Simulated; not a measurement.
# Li8P4Cu4, r2SCAN: a self-consistent calculation at fixed positions

Program: an electronic-structure code (development build), plane waves with its own PAW datasets. The cell is a slab in vacuum. It was generated, and needn't be a real material.

## Input

Lengths are in Å, energies in eV and positions fractional. Keys for the starting density, mixing and convergence are left out.

```yaml
crystal:
  lattice:
    - [7.753212, 0.0, 0.0]
    - [-0.000135, -4.057433, 0.0]
    - [0.0, 0.0, 18.347915]
  atoms:
    - { symbol: Li, position: [0.557294, 0.60059, 0.094465] }
    - { symbol: Li, position: [0.584333, 0.097324, 0.289472] }
    - { symbol: Li, position: [0.425075, 0.059702, 0.16052] }
    - { symbol: Li, position: [0.43534, 0.599643, 0.349596] }
    - { symbol: Li, position: [0.866417, 0.575354, 0.090286] }
    - { symbol: Li, position: [0.868543, 0.081941, 0.284317] }
    - { symbol: Li, position: [0.110894, 0.061594, 0.161185] }
    - { symbol: Li, position: [0.117951, 0.541247, 0.350749] }
    - { symbol: P, position: [0.233992, 0.59252, 0.092624] }
    - { symbol: P, position: [0.250036, 0.079139, 0.295582] }
    - { symbol: P, position: [0.75471, 0.08382, 0.15438] }
    - { symbol: P, position: [0.761171, 0.543981, 0.350756] }
    - { symbol: Cu, position: [0.232847, 0.085556, 0.036796] }
    - { symbol: Cu, position: [0.243027, 0.587122, 0.22096] }
    - { symbol: Cu, position: [0.772635, 0.072727, 0.030416] }
    - { symbol: Cu, position: [0.766741, 0.590941, 0.215858] }
kpoints:
  mp_grid: { grid: [3, 5, 1], shift: [0.0, 0.0, 0.0] }
magnetization:
  spin_polarized: false
scf:
  occupations: { method: fermi_dirac, width: 0.0344 }
  lower_state_search: "off"
hamiltonian:
  pseudopotentials: { kind: paw }
  xc: r2scan
basis:
  ecutwfc: 500
```

## Result

- Free energy: -31206.1138 eV per cell, -1950.3821 eV per atom (its zero depends on the PAW datasets)
- Energy extrapolated to zero smearing: -31206.0987 eV per cell
- Valence electrons: 120
- k-points at the start of the run: 8
- Spin: not polarised

Electrons near each atom are the smooth valence density's integral over a sphere (radii in Å: Li 1.40, P 1.39, Cu 1.40). The spheres may overlap, only waves up to 11 Å⁻¹ are summed, and the values aren't ionic charges.

| Atom | Electrons |
|---|---|
| Li 1 | 2.70 |
| Li 2 | 2.80 |
| Li 3 | 2.80 |
| Li 4 | 2.66 |
| Li 5 | 2.99 |
| Li 6 | 3.01 |
| Li 7 | 2.96 |
| Li 8 | 2.73 |
| P 9 | 4.69 |
| P 10 | 4.54 |
| P 11 | 4.71 |
| P 12 | 4.33 |
| Cu 13 | 18.48 |
| Cu 14 | 18.62 |
| Cu 15 | 18.31 |
| Cu 16 | 18.69 |

Long-wave Fourier components of the smooth valence density, as the integral over the cell of the density times exp(-iG·r), in electrons:

| h k l | d, Å | Re | Im |
|---|---|---|---|
| 0 0 1 | 18.348 | 50.1 | -78.9 |
| 0 0 2 | 9.174 | -12.4 | -33.1 |
| 1 0 0 | 7.753 | 6.11 | 0.42 |
| 1 0 1 | 7.142 | 4.55 | -2.85 |
| 1 0 -1 | 7.142 | 5.21 | 2.35 |
| 0 0 3 | 6.116 | 13.1 | 1.61 |
| 1 0 2 | 5.922 | 1.28 | -2.19 |
| 1 0 -2 | 5.922 | 2.97 | 3.47 |
| 1 0 3 | 4.802 | 1.21 | -1.06 |
| 1 0 -3 | 4.802 | 2.25 | -0.27 |
| 0 0 4 | 4.587 | 32.6 | -12.7 |
| 0 1 0 | 4.057 | 1.05 | 1.46 |
| 0 1 1 | 3.962 | 34.4 | 7.46 |
| 0 1 -1 | 3.962 | 11.3 | -28.6 |

This state isn't known to be the ground state.
